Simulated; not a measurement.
# Yb2Au2Sb2, HSE06: a self-consistent calculation at fixed positions

Program: an electronic-structure code (development build), plane waves with its own PAW datasets. The cell is strained, with displaced atoms. It was generated, and needn't be a real material.

## Input

Lengths are in Å, energies in eV and positions fractional. Keys for the starting density, mixing and convergence are left out.

```yaml
crystal:
  lattice:
    - [4.476104, 0.003625, -0.002378]
    - [-2.234912, 3.89441, 0.001012]
    - [-0.00427, -0.000367, 8.071851]
  atoms:
    - { symbol: Yb, position: [0.982813, 0.993878, 0.245794], spin: 1.0 }
    - { symbol: Yb, position: [0.010372, 0.002309, 0.740296], spin: 1.0 }
    - { symbol: Au, position: [0.346868, 0.672916, 0.046372], spin: 0.0 }
    - { symbol: Au, position: [0.664438, 0.328664, 0.551728], spin: 0.0 }
    - { symbol: Sb, position: [0.31499, 0.668703, 0.479324], spin: 0.0 }
    - { symbol: Sb, position: [0.684114, 0.336657, 0.985166], spin: 0.0 }
kpoints:
  mp_grid: { grid: [3, 3, 1], shift: [0, 0, 0] }
magnetization:
  spin_polarized: true
scf:
  occupations: { method: fermi_dirac }
hamiltonian:
  pseudopotentials: { kind: paw }
  xc: hse06
basis:
  ecutwfc: 420
```

## Result

The hybrid ran on the mesh above. Its free energy and density were then corrected to a 5×5×3 mesh, by adding the change that a PBE run showed between the two meshes.

- Free energy: -66874.4598 eV per cell, -11145.7433 eV per atom (its zero depends on the PAW datasets)
- Valence electrons: 116
- k-points at the start of the run: 5
- Spin: collinear, with every site's spin moment under 0.01 μB

Electrons near each atom are the smooth valence density's integral over a sphere (radii in Å: Yb 1.40, Au 1.40, Sb 1.40). The spheres may overlap, only waves up to 11 Å⁻¹ are summed, and the values aren't ionic charges.

| Atom | Electrons |
|---|---|
| Yb 1 | 22.13 |
| Yb 2 | 22.13 |
| Au 3 | 18.07 |
| Au 4 | 18.07 |
| Sb 5 | 13.34 |
| Sb 6 | 13.34 |

Long-wave Fourier components of the smooth valence density, as the integral over the cell of the density times exp(-iG·r), in electrons:

| h k l | d, Å | Re | Im |
|---|---|---|---|
| 0 0 1 | 8.072 | -0.54 | 0.03 |
| 0 0 2 | 4.036 | 6.74 | -15.2 |
| 0 1 0 | 3.896 | 13.4 | 0.70 |
| 1 0 0 | 3.884 | 13.5 | 1.33 |
| 1 -1 0 | 3.879 | 11.0 | 0.53 |
| 0 1 -1 | 3.509 | -10.9 | 5.21 |
| 0 1 1 | 3.509 | 9.14 | 5.02 |
| 1 0 -1 | 3.501 | 4.21 | -3.00 |
| 1 0 1 | 3.499 | -7.25 | -2.61 |
| 1 -1 -1 | 3.497 | -10.7 | 6.25 |
| 1 -1 1 | 3.495 | 11.3 | 5.88 |
| 0 1 -2 | 2.803 | -47.2 | -1.23 |
| 0 1 2 | 2.803 | -49.3 | 1.35 |
| 1 0 -2 | 2.800 | -49.0 | -3.16 |

This state isn't known to be the ground state.
